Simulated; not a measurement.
# ZrMgC3, a composed functional: a self-consistent calculation at fixed positions

Program: an electronic-structure code (development build), plane waves with its own PAW datasets. The cell is a crystal's, with a point defect. It was generated, and needn't be a real material.

## Input

Lengths are in Å, energies in eV and positions fractional. Keys for the starting density, mixing and convergence are left out.

```yaml
crystal:
  lattice:
    - [2.475608, 2.38891, -0.000973]
    - [2.390045, -2.300962, -0.013354]
    - [-1.221538, -0.035071, -4.855441]
  atoms:
    - { symbol: Zr, position: [0.854121, 0.775804, 0.238764] }
    - { symbol: Mg, position: [0.182197, 0.235865, 0.791962] }
    - { symbol: C, position: [0.321828, 0.288195, 0.272191] }
    - { symbol: C, position: [0.69924, 0.721296, 0.732669] }
    - { symbol: C, position: [0.436389, 0.523821, 0.501547] }
kpoints:
  mp_grid: { grid: [5, 6, 4], shift: [0.5, 0.5, 0.0] }
magnetization:
  spin_polarized: false
scf:
  occupations: { method: fermi_dirac, width: 0.0148 }
  lower_state_search: "off"
hamiltonian:
  pseudopotentials: { kind: paw }
  xc: { exchange: r2scan, correlation: pbe }
basis:
  ecutwfc: 500
```

## Result

- Free energy: -6875.5037 eV per cell, -1375.1007 eV per atom (its zero depends on the PAW datasets)
- Energy extrapolated to zero smearing: -6875.5026 eV per cell
- Valence electrons: 34
- k-points at the start of the run: 60
- Spin: not polarised

Electrons near each atom are the smooth valence density's integral over a sphere (radii in Å: Zr 1.40, Mg 1.40, C 1.06). The spheres may overlap, only waves up to 11 Å⁻¹ are summed, and the values aren't ionic charges.

| Atom | Electrons |
|---|---|
| Zr 1 | 10.23 |
| Mg 2 | 9.25 |
| C 3 | 4.50 |
| C 4 | 4.08 |
| C 5 | 4.79 |

Long-wave Fourier components of the smooth valence density, as its integral over the cell times exp(-iG·r), in electrons:

| h k l | d, Å | Re | Im |
|---|---|---|---|
| 0 0 1 | 4.859 | -1.12 | -0.60 |
| 1 0 0 | 3.384 | 2.78 | -2.36 |
| 0 1 0 | 3.271 | -1.87 | -0.49 |
| 1 0 -1 | 3.040 | -3.08 | 0.16 |
| 0 1 -1 | 2.945 | -5.29 | -1.52 |
| 1 0 1 | 2.572 | 8.74 | -0.48 |
| 0 1 1 | 2.529 | 9.27 | -1.75 |
| 0 0 2 | 2.429 | -11.8 | 2.68 |
| 1 1 0 | 2.360 | -9.71 | 0.77 |
| 1 1 -1 | 2.358 | -10.9 | 1.38 |
| 1 -1 0 | 2.344 | 14.4 | 0.80 |
| 1 0 -2 | 2.163 | -8.52 | 0.36 |
| 0 1 -2 | 2.123 | -5.98 | 1.71 |
| 1 -1 -1 | 2.115 | 4.16 | -2.49 |

This state isn't known to be the ground state.
